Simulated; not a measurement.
# LaB6, PBEsol: a self-consistent calculation at fixed positions

Program: an electronic-structure code (development build), plane waves with its own PAW datasets. The cell is strained, with displaced atoms. It was generated, and needn't be a real material.

## Input

Lengths are in Å, energies in eV and positions fractional. Keys for the starting density, mixing and convergence are left out.

```yaml
crystal:
  lattice:
    - [4.291673, -0.007097, 0.006095]
    - [-0.007097, 4.271728, 0.069091]
    - [0.006095, 0.069091, 4.206916]
  atoms:
    - { symbol: La, position: [0.989988, 0.010791, 0.002121] }
    - { symbol: B, position: [0.198083, 0.503387, 0.510926] }
    - { symbol: B, position: [0.514922, 0.197145, 0.500646] }
    - { symbol: B, position: [0.798396, 0.494998, 0.498745] }
    - { symbol: B, position: [0.489827, 0.803656, 0.490963] }
    - { symbol: B, position: [0.517405, 0.486049, 0.204434] }
    - { symbol: B, position: [0.517809, 0.497473, 0.808017] }
kpoints:
  mp_grid: { grid: [4, 4, 4], shift: [0.5, 0.0, 0.0] }
magnetization:
  spin_polarized: false
scf:
  occupations: { method: fermi_dirac, width: 0.0129 }
  lower_state_search: "off"
hamiltonian:
  pseudopotentials: { kind: paw }
  xc: pbesol
basis:
  ecutwfc: 420
```

## Result

- Free energy: -7080.7065 eV per cell, -1011.5295 eV per atom (its zero depends on the PAW datasets)
- Energy extrapolated to zero smearing: -7080.7065 eV per cell
- Valence electrons: 29
- k-points at the start of the run: 32
- Spin: not polarised

Electrons near each atom are the smooth valence density's integral over a sphere (radii in Å: La 1.40, B 1.15). The spheres may overlap, only waves up to 11 Å⁻¹ are summed, and the values aren't ionic charges.

| Atom | Electrons |
|---|---|
| La 1 | 8.15 |
| B 2 | 3.24 |
| B 3 | 3.42 |
| B 4 | 3.45 |
| B 5 | 3.31 |
| B 6 | 3.47 |
| B 7 | 3.36 |

Long-wave Fourier components of the smooth valence density, as its integral over the cell times exp(-iG·r), in electrons:

| h k l | d, Å | Re | Im |
|---|---|---|---|
| 1 0 0 | 4.292 | -0.62 | 0.96 |
| 0 1 0 | 4.270 | -0.58 | -0.68 |
| 0 0 1 | 4.205 | -0.60 | -0.12 |
| 0 1 1 | 3.046 | 4.99 | -0.43 |
| 1 -1 0 | 3.032 | 4.69 | 0.04 |
| 1 1 0 | 3.022 | 5.30 | -0.20 |
| 1 0 1 | 3.008 | 5.07 | 0.40 |
| 1 0 -1 | 2.999 | 4.84 | 0.19 |
| 0 1 -1 | 2.949 | 4.73 | -0.16 |
| 1 -1 -1 | 2.484 | 4.99 | 0.34 |
| 1 1 1 | 2.484 | 4.44 | -0.12 |
| 1 -1 1 | 2.435 | 4.55 | 0.20 |
| 1 1 -1 | 2.425 | 4.26 | 0.04 |
| 2 0 0 | 2.146 | 3.36 | -0.15 |

This state isn't known to be the ground state.
